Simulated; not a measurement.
# Cs2Sb2Se3S, PBE: a self-consistent calculation at fixed positions

Program: an electronic-structure code (development build), plane waves with its own PAW datasets. The cell is a crystal's, with a point defect. It was generated, and needn't be a real material.

## Input

Lengths are in Å, energies in eV and positions fractional. Keys for the starting density, mixing and convergence are left out.

```yaml
crystal:
  lattice:
    - [4.478963, 5.337236, -0.072017]
    - [4.425261, -5.292711, 0.046678]
    - [3.253188, 0.073694, -5.15446]
  atoms:
    - { symbol: Cs, position: [0.644734, 0.350506, 0.767522] }
    - { symbol: Cs, position: [0.338888, 0.647325, 0.24492] }
    - { symbol: Sb, position: [0.087276, 0.929212, 0.754351] }
    - { symbol: Sb, position: [0.915595, 0.091506, 0.250102] }
    - { symbol: Se, position: [0.804274, 0.857342, 0.712644] }
    - { symbol: Se, position: [0.108459, 0.23439, 0.839296] }
    - { symbol: S, position: [0.188008, 0.086432, 0.297531] }
    - { symbol: Se, position: [0.890286, 0.808152, 0.176609] }
kpoints:
  mp_grid: { grid: [3, 3, 4], shift: [0.0, 0.0, 0.0] }
magnetization:
  spin_polarized: false
scf:
  occupations: { method: tetrahedron }
  lower_state_search: "off"
hamiltonian:
  pseudopotentials: { kind: paw }
  xc: pbe
basis:
  ecutwfc: 420
```

## Result

- Free energy: -41610.4631 eV per cell, -5201.3079 eV per atom (its zero depends on the PAW datasets)
- Valence electrons: 102
- k-points at the start of the run: 19
- Spin: not polarised

Electrons near each atom are the smooth valence density's integral over a sphere (radii in Å: Cs 1.40, Sb 1.40, Se 1.40, S 1.32). The spheres may overlap, only waves up to 11 Å⁻¹ are summed, and the values aren't ionic charges.

| Atom | Electrons |
|---|---|
| Cs 1 | 6.72 |
| Cs 2 | 6.71 |
| Sb 3 | 14.11 |
| Sb 4 | 14.41 |
| Se 5 | 15.80 |
| Se 6 | 15.78 |
| S 7 | 5.98 |
| Se 8 | 15.91 |

Long-wave Fourier components of the smooth valence density, as its integral over the cell times exp(-iG·r), in electrons:

| h k l | d, Å | Re | Im |
|---|---|---|---|
| 0 1 0 | 6.147 | 34.4 | 6.34 |
| 1 0 0 | 6.127 | 43.5 | 8.51 |
| 1 -1 0 | 5.314 | 47.4 | 5.31 |
| 1 0 1 | 5.279 | 9.85 | -0.57 |
| 0 1 1 | 5.175 | 7.72 | -1.42 |
| 0 0 1 | 5.144 | 10.1 | 8.41 |
| 1 1 1 | 4.338 | 3.69 | -10.3 |
| 1 1 0 | 3.758 | 11.5 | 7.28 |
| 1 -1 1 | 3.738 | 13.0 | 8.74 |
| 1 -1 -1 | 3.655 | -0.93 | -6.49 |
| 2 0 1 | 3.385 | 39.8 | -8.83 |
| 0 2 1 | 3.336 | -38.1 | -2.77 |
| 0 1 -1 | 3.312 | -5.51 | -5.44 |
| 1 0 -1 | 3.280 | 3.75 | -4.09 |

This state isn't known to be the ground state.
